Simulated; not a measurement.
# LaBi2Mg2, r2SCAN: a self-consistent calculation at fixed positions

Program: an electronic-structure code (development build), plane waves with its own PAW datasets. The cell is a known structure type with other elements put in, then strained and with its atoms displaced. It was generated, and needn't be a real material.

## Input

Lengths are in Å, energies in eV and positions fractional. Keys for the starting density, mixing and convergence are left out.

```yaml
crystal:
  lattice:
    - [2.461221, 4.254567, 0.008349]
    - [-2.332893, 4.180477, 0.026452]
    - [-0.029287, 0.032505, 7.665375]
  atoms:
    - { symbol: La, position: [0.000387, 0.008338, 0.006466] }
    - { symbol: Bi, position: [0.667428, 0.662337, 0.237785] }
    - { symbol: Bi, position: [0.317099, 0.335295, 0.751422] }
    - { symbol: Mg, position: [0.658461, 0.657054, 0.621953] }
    - { symbol: Mg, position: [0.318936, 0.347056, 0.36516] }
kpoints:
  mp_grid: { grid: [4, 5, 3], shift: [0.5, 0.0, 0.0] }
magnetization:
  spin_polarized: false
scf:
  occupations: { method: gaussian, width: 0.0418 }
  lower_state_search: "off"
hamiltonian:
  pseudopotentials: { kind: paw }
  xc: r2scan
basis:
  ecutwfc: 500
```

## Result

- Free energy: -34942.7366 eV per cell, -6988.5473 eV per atom (its zero depends on the PAW datasets)
- Energy extrapolated to zero smearing: -34942.7349 eV per cell
- Valence electrons: 61
- k-points at the start of the run: 30
- Spin: not polarised

Electrons near each atom are the smooth valence density's integral over a sphere (radii in Å: La 1.40, Bi 1.40, Mg 1.40). The spheres may overlap, only waves up to 11 Å⁻¹ are summed, and the values aren't ionic charges.

| Atom | Electrons |
|---|---|
| La 1 | 8.16 |
| Bi 2 | 13.08 |
| Bi 3 | 13.05 |
| Mg 4 | 8.81 |
| Mg 5 | 8.82 |

Long-wave Fourier components of the smooth valence density, as its integral over the cell times exp(-iG·r), in electrons:

| h k l | d, Å | Re | Im |
|---|---|---|---|
| 0 0 1 | 7.665 | -2.53 | -0.85 |
| 1 0 0 | 4.223 | -11.2 | -1.05 |
| 1 1 0 | 4.216 | -12.3 | -1.39 |
| 0 1 0 | 4.112 | -13.8 | -0.29 |
| 0 0 2 | 3.833 | -14.9 | -1.87 |
| 1 1 1 | 3.707 | 3.09 | -0.60 |
| 1 0 -1 | 3.703 | 2.47 | 0.39 |
| 1 0 1 | 3.694 | 17.6 | 0.64 |
| 1 1 -1 | 3.681 | 16.1 | 0.19 |
| 0 1 1 | 3.640 | 18.0 | 0.08 |
| 0 1 -1 | 3.608 | 3.47 | -0.43 |
| 1 1 2 | 2.848 | -1.54 | -1.31 |
| 1 0 -2 | 2.841 | -2.55 | 0.29 |
| 1 0 2 | 2.834 | 23.4 | 2.47 |

This state isn't known to be the ground state.
